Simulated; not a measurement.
# Sr2Mo2O8, PBE with spin-orbit coupling: a self-consistent calculation at fixed positions

Program: an electronic-structure code (development build), plane waves with its own PAW datasets. The cell is strained, with displaced atoms. It was generated, and needn't be a real material.

## Input

Lengths are in Å, energies in eV and positions fractional. Keys for the starting density, mixing and convergence are left out.

```yaml
crystal:
  lattice:
    - [-0.195669, 5.418712, -0.120696]
    - [5.540409, -0.195669, 0.019858]
    - [2.650225, 2.746118, -6.434196]
  atoms:
    - { symbol: Sr, position: [0.878448, 0.62276, 0.75059] }
    - { symbol: Sr, position: [0.12564, 0.378143, 0.247676] }
    - { symbol: Mo, position: [0.382907, 0.122502, 0.74453] }
    - { symbol: Mo, position: [0.622358, 0.877326, 0.252824] }
    - { symbol: O, position: [0.159455, 0.278878, 0.91631] }
    - { symbol: O, position: [0.783384, 0.930141, 0.410471] }
    - { symbol: O, position: [0.422509, 0.800691, 0.916492] }
    - { symbol: O, position: [0.303645, 0.660041, 0.414921] }
    - { symbol: O, position: [0.84985, 0.727222, 0.086016] }
    - { symbol: O, position: [0.213222, 0.066406, 0.583764] }
    - { symbol: O, position: [0.569224, 0.197073, 0.082546] }
    - { symbol: O, position: [0.696464, 0.346169, 0.58621] }
kpoints:
  mp_grid: { grid: [4, 4, 3], shift: [0.0, 0.5, 0.0] }
magnetization:
  noncollinear: true
  spin_orbit: true
scf:
  occupations: { method: cold, width: 0.1265 }
hamiltonian:
  pseudopotentials: { kind: paw_fr }
  xc: pbe
basis:
  ecutwfc: 420
```

## Result

- Free energy: -21553.6242 eV per cell, -1796.1353 eV per atom (its zero depends on the PAW datasets)
- Energy extrapolated to zero smearing: -21553.6242 eV per cell
- Valence electrons: 96
- k-points at the start of the run: 24
- Spin: spinor wavefunctions, with every site's spin moment under 0.01 μB

Electrons near each atom are the smooth valence density's integral over a sphere (radii in Å: Sr 1.40, Mo 1.40, O 0.95). The spheres may overlap, only waves up to 11 Å⁻¹ are summed, and the values aren't ionic charges.

| Atom | Electrons |
|---|---|
| Sr 1 | 7.98 |
| Sr 2 | 7.98 |
| Mo 3 | 13.68 |
| Mo 4 | 13.85 |
| O 5 | 5.61 |
| O 6 | 5.71 |
| O 7 | 5.62 |
| O 8 | 5.75 |
| O 9 | 5.64 |
| O 10 | 5.66 |
| O 11 | 5.61 |
| O 12 | 5.76 |

Long-wave Fourier components of the smooth valence density, as its integral over the cell times exp(-iG·r), in electrons:

| h k l | d, Å | Re | Im |
|---|---|---|---|
| 0 0 1 | 6.379 | -0.19 | -0.20 |
| 0 1 0 | 5.082 | 10.9 | 0.31 |
| 0 1 1 | 5.065 | 10.1 | -0.45 |
| 1 0 1 | 5.055 | 10.3 | -0.45 |
| 1 0 0 | 4.902 | -10.3 | -0.30 |
| 1 -1 0 | 4.010 | -1.03 | -0.33 |
| 1 1 1 | 3.735 | 0.37 | 1.00 |
| 1 -1 1 | 3.450 | 28.9 | -0.34 |
| 1 0 2 | 3.414 | 12.0 | -0.83 |
| 0 1 -1 | 3.379 | -12.7 | 0.19 |
| 0 1 2 | 3.363 | -12.9 | -0.23 |
| 1 -1 -1 | 3.342 | -27.8 | 0.68 |
| 1 0 -1 | 3.275 | -11.7 | -0.01 |
| 1 1 2 | 3.261 | 27.6 | -0.25 |

This state isn't known to be the ground state.
